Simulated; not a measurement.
# Ca3OSn, r2SCAN: a self-consistent calculation at fixed positions

Program: an electronic-structure code (development build), plane waves with its own PAW datasets. The cell is a known structure type with other elements put in, at an estimated volume. It was generated, and needn't be a real material.

## Input

Lengths are in Å, energies in eV and positions fractional. Keys for the starting density, mixing and convergence are left out.

```yaml
crystal:
  lattice:
    - [4.878707, 0.0, 0.0]
    - [0.0, 4.878707, 0.0]
    - [0.0, 0.0, 4.878707]
  atoms:
    - { symbol: Ca, position: [0.0, 0.5, 0.5] }
    - { symbol: Ca, position: [0.5, 0.0, 0.5] }
    - { symbol: Ca, position: [0.5, 0.5, 0.0] }
    - { symbol: O, position: [0.5, 0.5, 0.5] }
    - { symbol: Sn, position: [0.0, 0.0, 0.0] }
kpoints:
  mp_grid: { grid: [4, 4, 4], shift: [0.5, 0.5, 0.5] }
magnetization:
  spin_polarized: false
scf:
  occupations: { method: fermi_dirac, width: 0.065 }
  lower_state_search: "off"
hamiltonian:
  pseudopotentials: { kind: paw }
  xc: r2scan
basis:
  ecutwfc: 500
```

## Result

- Free energy: -12078.6945 eV per cell, -2415.7389 eV per atom (its zero depends on the PAW datasets)
- Energy extrapolated to zero smearing: -12078.6945 eV per cell
- Valence electrons: 50
- k-points at the start of the run: 4
- Spin: not polarised

Electrons near each atom are the smooth valence density's integral over a sphere (radii in Å: Ca 1.40, O 0.95, Sn 1.40). The spheres may overlap, only waves up to 11 Å⁻¹ are summed, and the values aren't ionic charges.

| Atom | Electrons |
|---|---|
| Ca 1 | 8.46 |
| Ca 2 | 8.46 |
| Ca 3 | 8.46 |
| O 4 | 5.67 |
| Sn 5 | 12.34 |

Long-wave Fourier components of the smooth valence density, as its integral over the cell times exp(-iG·r), in electrons:

| h k l | d, Å | Re | Im |
|---|---|---|---|
| 0 0 1 | 4.879 | -1.77 | 0.00 |
| 0 1 0 | 4.879 | -1.77 | 0.00 |
| 1 0 0 | 4.879 | -1.77 | 0.00 |
| 0 1 1 | 3.450 | 7.91 | 0.00 |
| 0 1 -1 | 3.450 | 7.91 | 0.00 |
| 1 0 1 | 3.450 | 7.91 | 0.00 |
| 1 0 -1 | 3.450 | 7.91 | 0.00 |
| 1 1 0 | 3.450 | 7.91 | 0.00 |
| 1 -1 0 | 3.450 | 7.91 | 0.00 |
| 1 1 1 | 2.817 | 19.1 | 0.00 |
| 1 1 -1 | 2.817 | 19.1 | 0.00 |
| 1 -1 1 | 2.817 | 19.1 | 0.00 |
| 1 -1 -1 | 2.817 | 19.1 | 0.00 |
| 0 0 2 | 2.439 | 24.4 | 0.00 |

This state isn't known to be the ground state.
